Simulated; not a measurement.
# H4MoNa2, PBE with spin-orbit coupling: a self-consistent calculation at fixed positions

Program: an electronic-structure code (development build), plane waves with its own PAW datasets. The cell is a known structure type with other elements put in, at an estimated volume. It was generated, and needn't be a real material.

## Input

Lengths are in Å, energies in eV and positions fractional. Keys for the starting density, mixing and convergence are left out.

```yaml
crystal:
  lattice:
    - [-2.614764, 2.614764, 3.373889]
    - [2.614764, -2.614764, 3.373889]
    - [2.614764, 2.614764, -3.373889]
  atoms:
    - { symbol: H, position: [0.214, 0.214, 0.428] }
    - { symbol: H, position: [0.214, 0.786, 0.0] }
    - { symbol: H, position: [0.786, 0.786, 0.572] }
    - { symbol: H, position: [0.786, 0.214, 0.0] }
    - { symbol: Mo, position: [0.0, 0.0, 0.0], spin: 2, spin_axis: [0.52236, 0.52236, -0.67401] }
    - { symbol: Na, position: [0.75, 0.25, 0.5] }
    - { symbol: Na, position: [0.25, 0.75, 0.5] }
kpoints:
  mp_grid: { grid: [4, 4, 5], shift: [0.0, 0.0, 0.5] }
magnetization:
  noncollinear: true
  spin_orbit: true
scf:
  occupations: { method: cold, width: 0.0367 }
hamiltonian:
  pseudopotentials: { kind: paw_fr }
  xc: pbe
basis:
  ecutwfc: 420
```

## Result

- Free energy: -7989.2234 eV per cell, -1141.3176 eV per atom (its zero depends on the PAW datasets)
- Energy extrapolated to zero smearing: -7989.2234 eV per cell
- Valence electrons: 36
- k-points at the start of the run: 27
- Spin: spinor wavefunctions
- Total spin moment of the cell: about (0.0, 0.0, -4.0) μB

Electrons near each atom are the smooth valence density's integral over a sphere (radii in Å: H 0.66, Mo 1.40, Na 1.40). The spheres may overlap, only waves up to 11 Å⁻¹ are summed, and the values aren't ionic charges. The spin moments are the program's own, under a smooth weight round each atom that overlaps its neighbours', so an atom can show some of a neighbour's spin and they needn't add up to the total.

| Atom | Electrons | Spin moment (x, y, z), μB |
|---|---|---|
| H 1 | 0.78 | 0.01, 0.01, -0.56 |
| H 2 | 0.78 | 0.01, 0.01, -0.56 |
| H 3 | 0.78 | 0.01, 0.01, -0.56 |
| H 4 | 0.78 | 0.01, 0.01, -0.56 |
| Mo 5 | 13.18 | 0.03, 0.03, -2.30 |
| Na 6 | 8.31 | 0.00, 0.00, -0.08 |
| Na 7 | 8.31 | 0.00, 0.00, -0.08 |

Long-wave Fourier components of the smooth valence density, as its integral over the cell times exp(-iG·r), in electrons:

| h k l | d, Å | Re | Im |
|---|---|---|---|
| 0 1 0 | 4.133 | 10.7 | 0.00 |
| 0 1 -1 | 4.133 | 10.7 | 0.00 |
| 1 0 0 | 4.133 | 10.7 | 0.00 |
| 1 0 -1 | 4.133 | 10.7 | 0.00 |
| 0 0 1 | 3.698 | -5.02 | 0.00 |
| 1 -1 0 | 3.698 | -5.02 | 0.00 |
| 1 1 -1 | 3.374 | -1.74 | 0.00 |
| 1 -1 1 | 2.615 | 16.6 | 0.00 |
| 1 -1 -1 | 2.615 | 16.6 | 0.00 |
| 0 2 -1 | 2.492 | 18.6 | 0.00 |
| 1 1 0 | 2.492 | 18.6 | 0.00 |
| 1 1 -2 | 2.492 | 18.6 | 0.00 |
| 2 0 -1 | 2.492 | 18.6 | 0.00 |
| 0 1 1 | 2.210 | 4.73 | 0.00 |

This state isn't known to be the ground state.
